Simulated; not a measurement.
# Sc6Sb2Fe, PBE: a self-consistent calculation at fixed positions

Program: an electronic-structure code (development build), plane waves with its own PAW datasets. The cell is strained, with displaced atoms. It was generated, and needn't be a real material.

## Input

Lengths are in Å, energies in eV and positions fractional. Keys for the starting density, mixing and convergence are left out.

```yaml
crystal:
  lattice:
    - [3.906437, 6.871744, -0.238588]
    - [-3.742899, 6.777325, -0.048019]
    - [-0.098888, -0.085866, 4.138153]
  atoms:
    - { symbol: Sc, position: [0.247473, 0.734916, 0.992442] }
    - { symbol: Sc, position: [0.771901, 0.992774, 0.050153] }
    - { symbol: Sc, position: [0.975635, 0.235336, 0.037218] }
    - { symbol: Sb, position: [0.323198, 0.29533, 0.958553] }
    - { symbol: Sb, position: [0.625369, 0.695215, 0.9895] }
    - { symbol: Sc, position: [0.600679, 0.379467, 0.610748] }
    - { symbol: Sc, position: [0.367165, 0.988681, 0.610257] }
    - { symbol: Sc, position: [0.032538, 0.584581, 0.467009] }
    - { symbol: Fe, position: [0.988889, 0.988986, 0.47302] }
kpoints:
  mp_grid: { grid: [3, 3, 4], shift: [0.5, 0.5, 0.5] }
magnetization:
  spin_polarized: false
scf:
  occupations: { method: fermi_dirac }
  lower_state_search: "off"
hamiltonian:
  pseudopotentials: { kind: paw }
  xc: pbe
basis:
  ecutwfc: 420
```

## Result

- Free energy: -30267.2641 eV per cell, -3363.0293 eV per atom (its zero depends on the PAW datasets)
- Energy extrapolated to zero smearing: -30267.0847 eV per cell
- Valence electrons: 112
- k-points at the start of the run: 18
- Spin: not polarised

Electrons near each atom are the smooth valence density's integral over a sphere (radii in Å: Sc 1.40, Sb 1.40, Fe 1.40). The spheres may overlap, only waves up to 11 Å⁻¹ are summed, and the values aren't ionic charges.

| Atom | Electrons |
|---|---|
| Sc 1 | 9.52 |
| Sc 2 | 9.62 |
| Sc 3 | 9.52 |
| Sb 4 | 13.32 |
| Sb 5 | 13.31 |
| Sc 6 | 9.41 |
| Sc 7 | 9.63 |
| Sc 8 | 9.38 |
| Fe 9 | 15.64 |

Long-wave Fourier components of the smooth valence density, as its integral over the cell times exp(-iG·r), in electrons:

| h k l | d, Å | Re | Im |
|---|---|---|---|
| 1 1 0 | 6.819 | 8.66 | 0.46 |
| 1 0 0 | 6.732 | 5.85 | -3.47 |
| 0 1 0 | 6.602 | 10.7 | 0.19 |
| 0 0 1 | 4.132 | 11.9 | 5.98 |
| 2 1 0 | 3.946 | 17.1 | 14.9 |
| 1 2 0 | 3.868 | 17.4 | 0.26 |
| 1 -1 0 | 3.821 | 15.2 | 3.26 |
| 1 0 -1 | 3.624 | -20.0 | 14.7 |
| 1 1 -1 | 3.599 | -15.1 | -2.61 |
| 0 1 1 | 3.537 | -3.41 | -3.39 |
| 1 1 1 | 3.471 | -7.36 | -6.25 |
| 0 1 -1 | 3.469 | -10.8 | 2.55 |
| 1 0 1 | 3.427 | -9.26 | -13.2 |
| 2 2 0 | 3.409 | 5.86 | 2.31 |

This state isn't known to be the ground state.
